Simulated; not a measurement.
# Se4Cl4Hg6, a composed functional: a self-consistent calculation at fixed positions

Program: an electronic-structure code (development build), plane waves with its own PAW datasets. The cell is a known structure type with other elements put in, then strained and with its atoms displaced. It was generated, and needn't be a real material.

## Input

Lengths are in Å, energies in eV and positions fractional. Keys for the starting density, mixing and convergence are left out.

```yaml
crystal:
  lattice:
    - [-4.548856, 4.568668, 4.734912]
    - [4.499323, -4.708959, 4.82567]
    - [4.485104, 4.645207, -4.875203]
  atoms:
    - { symbol: Se, position: [0.523167, 0.506805, 0.499826] }
    - { symbol: Se, position: [0.530714, 0.006471, 0.951252] }
    - { symbol: Se, position: [0.971046, 0.499073, 0.980857] }
    - { symbol: Se, position: [0.033833, 0.966959, 0.538604] }
    - { symbol: Cl, position: [0.053187, 0.021441, 0.020838] }
    - { symbol: Cl, position: [0.508265, 0.971586, 0.476582] }
    - { symbol: Cl, position: [0.475675, 0.541648, 0.029336] }
    - { symbol: Cl, position: [0.982331, 0.446865, 0.494365] }
    - { symbol: Hg, position: [0.252122, 0.563007, 0.322403] }
    - { symbol: Hg, position: [0.74782, 0.947847, 0.16038] }
    - { symbol: Hg, position: [0.323518, 0.282183, 0.564018] }
    - { symbol: Hg, position: [0.1664, 0.745582, 0.941512] }
    - { symbol: Hg, position: [0.510874, 0.288524, 0.202721] }
    - { symbol: Hg, position: [0.91185, 0.26366, 0.718131] }
kpoints:
  mp_grid: { grid: [3, 3, 3], shift: [0.5, 0.0, 0.5] }
magnetization:
  spin_polarized: false
scf:
  occupations: { method: fermi_dirac }
  lower_state_search: "off"
hamiltonian:
  pseudopotentials: { kind: paw }
  xc:
    exchange: { pbe: { weight: 1.0, kappa: 0.466, mu: 0.139 } }
    correlation: pbe
basis:
  ecutwfc: 420
```

## Result

- Free energy: -107952.1660 eV per cell, -7710.8690 eV per atom (its zero depends on the PAW datasets)
- Energy extrapolated to zero smearing: -107952.1655 eV per cell
- Valence electrons: 212
- k-points at the start of the run: 14
- Spin: not polarised

Electrons near each atom are the smooth valence density's integral over a sphere (radii in Å: Se 1.40, Cl 1.28, Hg 1.40). The spheres may overlap, only waves up to 11 Å⁻¹ are summed, and the values aren't ionic charges.

| Atom | Electrons |
|---|---|
| Se 1 | 15.30 |
| Se 2 | 15.12 |
| Se 3 | 15.93 |
| Se 4 | 14.70 |
| Cl 5 | 6.14 |
| Cl 6 | 6.13 |
| Cl 7 | 6.12 |
| Cl 8 | 6.12 |
| Hg 9 | 18.55 |
| Hg 10 | 18.57 |
| Hg 11 | 18.51 |
| Hg 12 | 18.57 |
| Hg 13 | 18.67 |
| Hg 14 | 18.97 |

Long-wave Fourier components of the smooth valence density, as its integral over the cell times exp(-iG·r), in electrons:

| h k l | d, Å | Re | Im |
|---|---|---|---|
| 0 1 -1 | 6.734 | 6.12 | 21.6 |
| 1 0 -1 | 6.582 | 6.18 | -15.9 |
| 1 0 0 | 6.535 | -2.54 | -18.3 |
| 0 1 0 | 6.510 | -9.20 | -19.3 |
| 1 -1 0 | 6.477 | -8.28 | 13.3 |
| 0 0 1 | 6.386 | 3.15 | -10.7 |
| 1 1 -1 | 4.778 | -59.8 | 12.6 |
| 1 -1 1 | 4.605 | -45.6 | -17.0 |
| 1 -1 -1 | 4.492 | -53.9 | 9.08 |
| 1 1 -2 | 3.880 | -13.4 | -9.94 |
| 0 2 -1 | 3.870 | 1.57 | 17.8 |
| 2 0 -1 | 3.821 | 14.1 | -37.3 |
| 1 -2 1 | 3.815 | 9.50 | -21.1 |
| 0 1 -2 | 3.792 | 32.9 | 41.7 |

This state isn't known to be the ground state.
